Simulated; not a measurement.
# TaP6K2, r2SCAN: a self-consistent calculation at fixed positions

Program: an electronic-structure code (development build), plane waves with its own PAW datasets. The cell is a known structure type with other elements put in, at an estimated volume. It was generated, and needn't be a real material.

## Input

Lengths are in Å, energies in eV and positions fractional. Keys for the starting density, mixing and convergence are left out.

```yaml
crystal:
  lattice:
    - [0.0, 4.565208, 4.565208]
    - [4.565208, 0.0, 4.565208]
    - [4.565208, 4.565208, 0.0]
  atoms:
    - { symbol: Ta, position: [0.0, 0.0, 0.0] }
    - { symbol: P, position: [0.7601, 0.2399, 0.7601] }
    - { symbol: P, position: [0.7601, 0.2399, 0.2399] }
    - { symbol: P, position: [0.2399, 0.7601, 0.2399] }
    - { symbol: P, position: [0.2399, 0.7601, 0.7601] }
    - { symbol: P, position: [0.7601, 0.7601, 0.2399] }
    - { symbol: P, position: [0.2399, 0.2399, 0.7601] }
    - { symbol: K, position: [0.75, 0.75, 0.75] }
    - { symbol: K, position: [0.25, 0.25, 0.25] }
kpoints:
  mp_grid: { grid: [4, 4, 4], shift: [0.0, 0.0, 0.0] }
magnetization:
  spin_polarized: false
scf:
  occupations: { method: fermi_dirac }
  lower_state_search: "off"
hamiltonian:
  pseudopotentials: { kind: paw }
  xc: r2scan
basis:
  ecutwfc: 500
```

## Result

- Free energy: -17578.1903 eV per cell, -1953.1323 eV per atom (its zero depends on the PAW datasets)
- Energy extrapolated to zero smearing: -17578.1266 eV per cell
- Valence electrons: 61
- k-points at the start of the run: 8
- Spin: not polarised

Electrons near each atom are the smooth valence density's integral over a sphere (radii in Å: Ta 1.40, P 1.39, K 1.40). The spheres may overlap, only waves up to 11 Å⁻¹ are summed, and the values aren't ionic charges.

| Atom | Electrons |
|---|---|
| Ta 1 | 12.74 |
| P 2 | 4.46 |
| P 3 | 4.46 |
| P 4 | 4.46 |
| P 5 | 4.46 |
| P 6 | 4.46 |
| P 7 | 4.46 |
| K 8 | 7.92 |
| K 9 | 7.92 |

Long-wave Fourier components of the smooth valence density, as its integral over the cell times exp(-iG·r), in electrons:

| h k l | d, Å | Re | Im |
|---|---|---|---|
| 0 0 1 | 5.271 | 11.6 | 0.00 |
| 0 1 0 | 5.271 | 11.6 | 0.00 |
| 1 0 0 | 5.271 | 11.6 | 0.00 |
| 1 1 1 | 5.271 | 11.6 | 0.00 |
| 0 1 1 | 4.565 | 2.59 | 0.00 |
| 1 0 1 | 4.565 | 2.59 | 0.00 |
| 1 1 0 | 4.565 | 2.59 | 0.00 |
| 0 1 -1 | 3.228 | 14.0 | 0.00 |
| 1 0 -1 | 3.228 | 14.0 | 0.00 |
| 1 1 2 | 3.228 | 14.0 | 0.00 |
| 1 -1 0 | 3.228 | 14.0 | 0.00 |
| 1 2 1 | 3.228 | 14.0 | 0.00 |
| 2 1 1 | 3.228 | 14.0 | 0.00 |
| 0 1 2 | 2.753 | 5.75 | 0.00 |

This state isn't known to be the ground state.
